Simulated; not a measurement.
# C2N2H6, a composed functional: a self-consistent calculation at fixed positions

Program: an electronic-structure code (development build), plane waves with its own PAW datasets. The system is an isolated atom, molecule or cluster in a periodic box.

## Input

Lengths are in Å, energies in eV and positions fractional. Keys for the starting density, mixing and convergence are left out.

```yaml
crystal:
  lattice:
    - [12.870156, 0.0, 0.0]
    - [0.0, 12.883338, 0.0]
    - [0.0, 0.0, 13.993995]
  atoms:
    - { symbol: C, position: [0.535980031, 0.526727132, 0.57114922] }
    - { symbol: C, position: [0.456361298, 0.461177864, 0.515855135] }
    - { symbol: "N", position: [0.433044106, 0.514955106, 0.422707133] }
    - { symbol: "N", position: [0.500381087, 0.513359748, 0.358941894] }
    - { symbol: H, position: [0.541840277, 0.503208804, 0.641058106] }
    - { symbol: H, position: [0.609714846, 0.520702034, 0.536699004] }
    - { symbol: H, position: [0.51484148, 0.610114157, 0.568345989] }
    - { symbol: H, position: [0.491720066, 0.389885843, 0.504994284] }
    - { symbol: H, position: [0.390285154, 0.457566764, 0.553274616] }
    - { symbol: H, position: [0.565063129, 0.475919911, 0.363151615] }
kpoints:
  mp_grid: { grid: [1, 1, 1], shift: [0.0, 0.0, 0.0] }
magnetization:
  spin_polarized: false
scf:
  occupations: { method: fermi_dirac }
  lower_state_search: "off"
hamiltonian:
  pseudopotentials: { kind: paw }
  xc: { exchange: r2scan, correlation: pbesol }
basis:
  ecutwfc: 500
```

## Result

- Free energy: -1372.5981 eV per cell, -137.2598 eV per atom (its zero depends on the PAW datasets)
- Energy extrapolated to zero smearing: -1372.5981 eV per cell
- Valence electrons: 24
- k-points at the start of the run: 1
- Spin: not polarised

Electrons near each atom are the smooth valence density's integral over a sphere (radii in Å: C 1.06, N 1.02, H 0.66). The spheres may overlap, only waves up to 11 Å⁻¹ are summed, and the values aren't ionic charges.

| Atom | Electrons |
|---|---|
| C 1 | 4.72 |
| C 2 | 4.83 |
| N 3 | 5.45 |
| N 4 | 5.57 |
| H 5 | 0.97 |
| H 6 | 0.92 |
| H 7 | 0.86 |
| H 8 | 0.96 |
| H 9 | 1.02 |
| H 10 | 1.08 |

Long-wave Fourier components of the smooth valence density, as its integral over the cell times exp(-iG·r), in electrons:

| h k l | d, Å | Re | Im |
|---|---|---|---|
| 0 0 1 | 13.994 | -19.8 | -3.16 |
| 0 1 0 | 12.883 | -22.7 | 0.47 |
| 1 0 0 | 12.870 | -22.1 | -1.63 |
| 0 1 1 | 9.478 | 18.8 | 3.04 |
| 0 1 -1 | 9.478 | 18.5 | -3.33 |
| 1 0 1 | 9.473 | 17.0 | 4.64 |
| 1 0 -1 | 9.473 | 19.3 | -1.41 |
| 1 1 0 | 9.105 | 20.5 | 1.09 |
| 1 -1 0 | 9.105 | 21.4 | 2.01 |
| 1 1 1 | 7.632 | -15.6 | -4.76 |
| 1 1 -1 | 7.632 | -17.7 | 1.98 |
| 1 -1 1 | 7.632 | -16.3 | -4.42 |
| 1 -1 -1 | 7.632 | -18.8 | 1.06 |
| 0 0 2 | 6.997 | 10.1 | 3.12 |

This state isn't known to be the ground state.
